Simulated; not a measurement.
# In4Ag2, PBEsol: a self-consistent calculation at fixed positions

Program: an electronic-structure code (development build), plane waves with its own PAW datasets. The cell is strained, with displaced atoms. It was generated, and needn't be a real material.

## Input

Lengths are in Å, energies in eV and positions fractional. Keys for the starting density, mixing and convergence are left out.

```yaml
crystal:
  lattice:
    - [-3.386316, 3.444706, 2.78336]
    - [3.388893, -3.478973, 2.828471]
    - [3.365604, 3.458261, -2.825315]
  atoms:
    - { symbol: In, position: [0.627096, 0.153687, 0.82316] }
    - { symbol: In, position: [0.109217, 0.296245, 0.481722] }
    - { symbol: In, position: [0.350903, 0.810613, 0.193095] }
    - { symbol: In, position: [0.823095, 0.639327, 0.475174] }
    - { symbol: Ag, position: [0.26155, 0.263026, 0.979618] }
    - { symbol: Ag, position: [0.763159, 0.753753, 0.025246] }
kpoints:
  mp_grid: { grid: [4, 4, 4], shift: [0.5, 0.0, 0.0] }
magnetization:
  spin_polarized: false
scf:
  occupations: { method: fermi_dirac, width: 0.0148 }
  lower_state_search: "off"
hamiltonian:
  pseudopotentials: { kind: paw }
  xc: pbesol
basis:
  ecutwfc: 420
```

## Result

- Free energy: -37145.9699 eV per cell, -6190.9950 eV per atom (its zero depends on the PAW datasets)
- Energy extrapolated to zero smearing: -37145.9679 eV per cell
- Valence electrons: 90
- k-points at the start of the run: 32
- Spin: not polarised

Electrons near each atom are the smooth valence density's integral over a sphere (radii in Å: In 1.40, Ag 1.40). The spheres may overlap, only waves up to 11 Å⁻¹ are summed, and the values aren't ionic charges.

| Atom | Electrons |
|---|---|
| In 1 | 11.45 |
| In 2 | 11.47 |
| In 3 | 11.46 |
| In 4 | 11.45 |
| Ag 5 | 18.23 |
| Ag 6 | 18.22 |

Long-wave Fourier components of the smooth valence density, as its integral over the cell times exp(-iG·r), in electrons:

| h k l | d, Å | Re | Im |
|---|---|---|---|
| 1 -1 0 | 4.842 | 20.1 | 0.14 |
| 0 0 1 | 4.813 | 19.5 | -3.65 |
| 0 1 -1 | 4.380 | -8.40 | -1.17 |
| 1 0 0 | 4.328 | -0.55 | 1.66 |
| 0 1 0 | 4.318 | -0.76 | -0.77 |
| 1 0 -1 | 4.314 | -8.05 | 0.34 |
| 1 -1 1 | 3.451 | 17.0 | -1.80 |
| 1 -1 -1 | 3.377 | 11.3 | 0.46 |
| 1 1 -1 | 2.806 | 3.73 | 9.84 |
| 1 -2 1 | 2.713 | 19.2 | -3.00 |
| 0 1 -2 | 2.702 | -26.1 | -2.24 |
| 2 -1 0 | 2.688 | 24.4 | 3.09 |
| 1 -2 0 | 2.680 | -18.4 | 3.12 |
| 1 0 1 | 2.679 | -17.2 | -3.35 |

This state isn't known to be the ground state.
